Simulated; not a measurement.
# Sn6Ni2Sr2, r2SCAN +U: a self-consistent calculation at fixed positions

Program: an electronic-structure code (development build), plane waves with its own PAW datasets. The cell is strained, with displaced atoms. It was generated, and needn't be a real material.

## Input

Lengths are in Å, energies in eV and positions fractional. Keys for the starting density, mixing and convergence are left out.

```yaml
crystal:
  lattice:
    - [-2.458504, 2.525113, 5.574171]
    - [4.801755, -0.042128, -0.031858]
    - [2.374248, 7.277605, -5.481167]
  atoms:
    - { symbol: Sn, position: [0.151721, 0.259129, 0.640966] }
    - { symbol: Sn, position: [0.6577, 0.223471, 0.114128] }
    - { symbol: Sn, position: [0.364836, 0.671218, 0.890625] }
    - { symbol: Sn, position: [0.932825, 0.829131, 0.376043] }
    - { symbol: Sn, position: [0.133768, 0.451592, 0.263089] }
    - { symbol: Sn, position: [0.629334, 0.403355, 0.751609] }
    - { symbol: Ni, position: [0.532995, 0.714776, 0.176042] }
    - { symbol: Ni, position: [0.006541, 0.685831, 0.645494] }
    - { symbol: Sr, position: [0.038812, 0.029445, 0.018893] }
    - { symbol: Sr, position: [0.494955, 0.003331, 0.46578] }
kpoints:
  mp_grid: { grid: [3, 4, 2], shift: [0.5, 0.5, 0.5] }
magnetization:
  spin_polarized: false
scf:
  occupations: { method: fermi_dirac, width: 0.1227 }
  lower_state_search: "off"
hamiltonian:
  pseudopotentials: { kind: paw }
  xc: r2scan
  hubbard:
    projectors: all-electron-ortho-atomic
    sites: [{ species: Ni, l: d, u_eff: 1.58 }]
basis:
  ecutwfc: 500
```

## Result

- Free energy: -55033.7907 eV per cell, -5503.3791 eV per atom (its zero depends on the PAW datasets)
- Energy extrapolated to zero smearing: -55033.6766 eV per cell
- Valence electrons: 140
- k-points at the start of the run: 12
- Spin: not polarised

Electrons near each atom are the smooth valence density's integral over a sphere (radii in Å: Sn 1.40, Ni 1.38, Sr 1.40). The spheres may overlap, only waves up to 11 Å⁻¹ are summed, and the values aren't ionic charges.

| Atom | Electrons |
|---|---|
| Sn 1 | 12.30 |
| Sn 2 | 12.38 |
| Sn 3 | 12.21 |
| Sn 4 | 12.35 |
| Sn 5 | 12.35 |
| Sn 6 | 12.21 |
| Ni 7 | 17.76 |
| Ni 8 | 17.71 |
| Sr 9 | 8.04 |
| Sr 10 | 7.99 |

Eigenvalues of the Hubbard occupation matrices (for one spin):

- Ni 7 3d: 0.85 0.90 0.92 0.93 0.93
- Ni 8 3d: 0.84 0.90 0.91 0.93 0.94

Long-wave Fourier components of the smooth valence density, as the integral over the cell of the density times exp(-iG·r), in electrons:

| h k l | d, Å | Re | Im |
|---|---|---|---|
| 0 0 1 | 8.899 | -1.25 | -4.06 |
| 1 0 0 | 5.949 | 3.25 | -3.42 |
| 1 0 -1 | 5.534 | -34.9 | -5.20 |
| 1 0 1 | 4.512 | -16.9 | 14.1 |
| 0 0 2 | 4.449 | -20.7 | -24.8 |
| 1 -1 -1 | 4.425 | -26.5 | 19.2 |
| 0 1 0 | 4.384 | -14.3 | 17.0 |
| 1 -1 0 | 4.276 | 0.28 | 4.36 |
| 0 1 1 | 4.202 | 4.13 | -14.1 |
| 1 0 -2 | 4.006 | -3.81 | 1.50 |
| 1 -1 -2 | 3.709 | 1.80 | -7.14 |
| 0 1 -1 | 3.709 | -8.86 | 6.68 |
| 1 -1 1 | 3.459 | 22.2 | 16.6 |
| 0 1 2 | 3.400 | 19.6 | 3.71 |

This state isn't known to be the ground state. Spin polarisation was switched off, and a magnetic state may lie much lower.
